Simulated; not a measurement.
# Cd2Tb2F12, PBE: a self-consistent calculation at fixed positions

Program: an electronic-structure code (development build), plane waves with its own PAW datasets. The cell is strained, with displaced atoms. It was generated, and needn't be a real material.

## Input

Lengths are in Å, energies in eV and positions fractional. Keys for the starting density, mixing and convergence are left out.

```yaml
crystal:
  lattice:
    - [5.266553, -0.016373, 0.009686]
    - [-0.016373, 5.217209, 0.006974]
    - [0.014367, 0.010343, 7.739324]
  atoms:
    - { symbol: Cd, position: [0.935343, 0.990095, 0.492441] }
    - { symbol: Cd, position: [0.983264, 0.001814, 0.009344] }
    - { symbol: Tb, position: [0.483813, 0.523244, 0.742789], spin: 6.0 }
    - { symbol: Tb, position: [0.506813, 0.525725, 0.27252], spin: 6.0 }
    - { symbol: F, position: [0.215883, 0.267639, 0.321134] }
    - { symbol: F, position: [0.715795, 0.157506, 0.812312] }
    - { symbol: F, position: [0.794678, 0.745069, 0.326727] }
    - { symbol: F, position: [0.263668, 0.823319, 0.831415] }
    - { symbol: F, position: [0.811876, 0.782198, 0.678634] }
    - { symbol: F, position: [0.278477, 0.770878, 0.156078] }
    - { symbol: F, position: [0.212063, 0.233558, 0.662387] }
    - { symbol: F, position: [0.7137, 0.178031, 0.179897] }
    - { symbol: F, position: [0.333888, 0.678889, 0.477799] }
    - { symbol: F, position: [0.285533, 0.347322, 0.985547] }
    - { symbol: F, position: [0.645928, 0.343973, 0.511421] }
    - { symbol: F, position: [0.687212, 0.671793, 0.013472] }
kpoints:
  mp_grid: { grid: [4, 4, 3], shift: [0.0, 0.0, 0.5] }
magnetization:
  spin_polarized: true
scf:
  occupations: { method: fermi_dirac }
hamiltonian:
  pseudopotentials: { kind: paw }
  xc: pbe
basis:
  ecutwfc: 420
```

## Result

- Free energy: -46107.8830 eV per cell, -2881.7427 eV per atom (its zero depends on the PAW datasets)
- Energy extrapolated to zero smearing: -46107.8435 eV per cell
- Valence electrons: 162
- k-points at the start of the run: 26
- Spin: collinear
- Total spin moment of the cell: about 14.0 μB

Electrons near each atom are the smooth valence density's integral over a sphere (radii in Å: Cd 1.40, Tb 1.40, F 0.96). The spheres may overlap, only waves up to 11 Å⁻¹ are summed, and the values aren't ionic charges. The spin moments are the program's own, from other spheres that don't overlap.

| Atom | Electrons | Spin moment, μB |
|---|---|---|
| Cd 1 | 18.89 | 0.02 |
| Cd 2 | 18.54 | 0.02 |
| Tb 3 | 16.70 | 6.22 |
| Tb 4 | 17.32 | 6.25 |
| F 5 | 6.69 | 0.12 |
| F 6 | 6.66 | 0.12 |
| F 7 | 6.84 | 0.07 |
| F 8 | 6.71 | 0.12 |
| F 9 | 6.77 | 0.06 |
| F 10 | 6.74 | 0.11 |
| F 11 | 6.67 | 0.12 |
| F 12 | 6.70 | 0.07 |
| F 13 | 6.77 | 0.07 |
| F 14 | 6.65 | 0.12 |
| F 15 | 6.75 | 0.07 |
| F 16 | 6.69 | 0.07 |

Long-wave Fourier components of the smooth valence density, as the integral over the cell of the density times exp(-iG·r), in electrons:

| h k l | d, Å | Re | Im |
|---|---|---|---|
| 0 0 1 | 7.739 | -3.01 | -2.04 |
| 1 0 0 | 5.266 | -6.55 | 6.19 |
| 0 1 0 | 5.217 | 1.79 | 7.17 |
| 1 0 1 | 4.362 | 4.07 | -5.83 |
| 1 0 -1 | 4.346 | -0.55 | -5.34 |
| 0 1 1 | 4.331 | 8.15 | 3.82 |
| 0 1 -1 | 4.321 | 4.04 | -2.57 |
| 0 0 2 | 3.870 | 0.73 | 1.77 |
| 1 -1 0 | 3.718 | 61.2 | 13.9 |
| 1 1 0 | 3.695 | 55.4 | 10.0 |
| 1 -1 1 | 3.352 | -4.86 | -1.51 |
| 1 -1 -1 | 3.350 | -7.49 | 0.36 |
| 1 1 1 | 3.340 | -3.11 | -5.92 |
| 1 1 -1 | 3.329 | 1.50 | -3.95 |

This state isn't known to be the ground state. An open f shell has many self-consistent states, and a run often ends in a higher one.
